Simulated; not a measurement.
# Mn2Ca5N6O, r2SCAN +U: a self-consistent calculation at fixed positions

Program: an electronic-structure code (development build), plane waves with its own PAW datasets. The cell is a crystal's, with a point defect. It was generated, and needn't be a real material.

## Input

Lengths are in Å, energies in eV and positions fractional. Keys for the starting density, mixing and convergence are left out.

```yaml
crystal:
  lattice:
    - [4.453045, 2.484655, 2.858935]
    - [-4.630148, 2.488804, 3.112412]
    - [-0.084958, -4.999404, 3.007414]
  atoms:
    - { symbol: Mn, position: [0.3283, 0.343452, 0.371529] }
    - { symbol: Mn, position: [0.605958, 0.615555, 0.651715] }
    - { symbol: Ca, position: [0.152023, 0.376818, 0.919985] }
    - { symbol: Ca, position: [0.912246, 0.198905, 0.380686] }
    - { symbol: Ca, position: [0.344002, 0.892286, 0.229687] }
    - { symbol: Ca, position: [0.801044, 0.614195, 0.119017] }
    - { symbol: Ca, position: [0.628121, 0.110823, 0.760216] }
    - { symbol: "N", position: [0.537091, 0.255525, 0.138312] }
    - { symbol: "N", position: [0.168488, 0.547071, 0.29913] }
    - { symbol: "N", position: [0.273703, 0.162671, 0.566279] }
    - { symbol: "N", position: [0.478306, 0.733813, 0.847722] }
    - { symbol: "N", position: [0.888518, 0.465012, 0.769043] }
    - { symbol: "N", position: [0.729868, 0.88732, 0.485928] }
    - { symbol: O, position: [0.046735, 0.004988, 0.047097] }
kpoints:
  mp_grid: { grid: [3, 3, 3], shift: [0.5, 0.0, 0.0] }
magnetization:
  spin_polarized: false
scf:
  occupations: { method: methfessel_paxton, width: 0.0677 }
  lower_state_search: "off"
hamiltonian:
  pseudopotentials: { kind: paw }
  xc: r2scan
  hubbard:
    projectors: all-electron-ortho-atomic
    sites: [{ species: Mn, l: d, u_eff: 3.66 }]
basis:
  ecutwfc: 500
```

## Result

- Free energy: -19790.4210 eV per cell, -1413.6015 eV per atom (its zero depends on the PAW datasets)
- Energy extrapolated to zero smearing: -19790.4211 eV per cell
- Valence electrons: 116
- k-points at the start of the run: 14
- Spin: not polarised

Electrons near each atom are the smooth valence density's integral over a sphere (radii in Å: Mn 1.40, Ca 1.40, N 1.02, O 0.95). The spheres may overlap, only waves up to 11 Å⁻¹ are summed, and the values aren't ionic charges.

| Atom | Electrons |
|---|---|
| Mn 1 | 16.13 |
| Mn 2 | 15.39 |
| Ca 3 | 9.15 |
| Ca 4 | 8.82 |
| Ca 5 | 8.72 |
| Ca 6 | 8.62 |
| Ca 7 | 8.74 |
| N 8 | 4.69 |
| N 9 | 4.95 |
| N 10 | 4.96 |
| N 11 | 4.94 |
| N 12 | 4.89 |
| N 13 | 4.72 |
| O 14 | 5.59 |

Eigenvalues of the Hubbard occupation matrices (for one spin):

- Mn 1 3d: 0.39 0.49 0.53 0.61 0.79
- Mn 2 3d: 0.31 0.47 0.49 0.56 0.94

Long-wave Fourier components of the smooth valence density, as its integral over the cell times exp(-iG·r), in electrons:

| h k l | d, Å | Re | Im |
|---|---|---|---|
| 0 1 0 | 6.007 | -12.0 | -11.4 |
| 0 0 1 | 5.763 | -6.72 | -5.62 |
| 1 0 0 | 5.721 | -11.5 | -1.26 |
| 1 -1 0 | 4.536 | 15.7 | 8.63 |
| 0 1 -1 | 4.375 | 7.97 | 10.7 |
| 1 0 -1 | 4.370 | 28.9 | 8.57 |
| 0 1 1 | 3.972 | -5.52 | 1.48 |
| 1 1 0 | 3.837 | -13.8 | -7.34 |
| 1 0 1 | 3.808 | -7.70 | -8.75 |
| 1 -1 -1 | 3.628 | -6.14 | -8.21 |
| 1 -1 1 | 3.504 | -17.7 | -8.52 |
| 1 1 -1 | 3.447 | -9.57 | -1.06 |
| 0 2 0 | 3.003 | -1.32 | -4.73 |
| 1 1 1 | 2.989 | 11.6 | -4.92 |

A later search on this cell and these settings reached a state 2.1 meV per atom lower, so the state above isn't the ground state.
